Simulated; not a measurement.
# Bi4Y2I2O8Br, r2SCAN: a self-consistent calculation at fixed positions

Program: an electronic-structure code (development build), plane waves with its own PAW datasets. The cell is a crystal's, with a point defect. It was generated, and needn't be a real material.

## Input

Lengths are in Å, energies in eV and positions fractional. Keys for the starting density, mixing and convergence are left out.

```yaml
crystal:
  lattice:
    - [7.878744, 0.031493, 0.078904]
    - [0.015747, 4.000795, 0.011787]
    - [4.036056, 0.044634, 9.572057]
  atoms:
    - { symbol: Bi, position: [0.383614, 0.502233, 0.733919] }
    - { symbol: Bi, position: [0.885459, 0.493088, 0.73641] }
    - { symbol: Bi, position: [0.115734, 0.493487, 0.263455] }
    - { symbol: Bi, position: [0.626945, 0.500481, 0.256476] }
    - { symbol: "Y", position: [0.995495, 0.984766, 0.006011] }
    - { symbol: "Y", position: [0.495067, 0.991791, 0.00196] }
    - { symbol: I, position: [0.265659, 0.992528, 0.497062] }
    - { symbol: I, position: [0.751524, 0.005737, 0.500335] }
    - { symbol: O, position: [0.331527, 0.997629, 0.852204] }
    - { symbol: O, position: [0.81445, 0.003432, 0.86289] }
    - { symbol: O, position: [0.069715, 0.507531, 0.863912] }
    - { symbol: O, position: [0.57372, 0.508356, 0.853315] }
    - { symbol: O, position: [0.187436, 0.995704, 0.134522] }
    - { symbol: O, position: [0.676215, 0.982812, 0.133356] }
    - { symbol: O, position: [0.426384, 0.494912, 0.146038] }
    - { symbol: O, position: [0.928886, 0.502379, 0.145802] }
    - { symbol: Br, position: [0.970215, 0.398379, 0.501904] }
kpoints:
  mp_grid: { grid: [3, 5, 2], shift: [0.0, 0.5, 0.0] }
magnetization:
  spin_polarized: false
scf:
  occupations: { method: fermi_dirac }
  lower_state_search: "off"
hamiltonian:
  pseudopotentials: { kind: paw }
  xc: r2scan
basis:
  ecutwfc: 500
```

## Result

- Free energy: -79762.7506 eV per cell, -4691.9265 eV per atom (its zero depends on the PAW datasets)
- Energy extrapolated to zero smearing: -79762.6966 eV per cell
- Valence electrons: 171
- k-points at the start of the run: 16
- Spin: not polarised

Electrons near each atom are the smooth valence density's integral over a sphere (radii in Å: Bi 1.40, Y 1.40, I 1.40, O 0.95, Br 1.40). The spheres may overlap, only waves up to 11 Å⁻¹ are summed, and the values aren't ionic charges.

| Atom | Electrons |
|---|---|
| Bi 1 | 12.64 |
| Bi 2 | 12.91 |
| Bi 3 | 12.91 |
| Bi 4 | 12.67 |
| Y 5 | 8.82 |
| Y 6 | 8.86 |
| I 7 | 15.19 |
| I 8 | 15.33 |
| O 9 | 5.68 |
| O 10 | 5.67 |
| O 11 | 5.68 |
| O 12 | 5.68 |
| O 13 | 5.70 |
| O 14 | 5.70 |
| O 15 | 5.69 |
| O 16 | 5.73 |
| Br 17 | 7.04 |

Long-wave Fourier components of the smooth valence density, as its integral over the cell times exp(-iG·r), in electrons:

| h k l | d, Å | Re | Im |
|---|---|---|---|
| 0 0 1 | 9.531 | 7.12 | -0.51 |
| 1 0 1 | 7.332 | -4.90 | -1.47 |
| 1 0 0 | 7.229 | 4.32 | 1.76 |
| 1 0 2 | 4.995 | 4.31 | 1.22 |
| 1 0 -1 | 4.898 | -3.92 | 0.68 |
| 0 0 2 | 4.766 | -5.16 | -1.82 |
| 0 1 0 | 4.001 | -4.72 | -0.84 |
| 2 0 1 | 3.939 | -5.25 | -2.71 |
| 0 1 1 | 3.697 | -3.92 | 3.87 |
| 0 1 -1 | 3.681 | -4.00 | 3.73 |
| 2 0 2 | 3.666 | -4.86 | 2.90 |
| 2 0 0 | 3.615 | -3.89 | 4.95 |
| 1 1 1 | 3.526 | 1.36 | 4.09 |
| 1 1 0 | 3.508 | -4.20 | -3.50 |

This state isn't known to be the ground state.
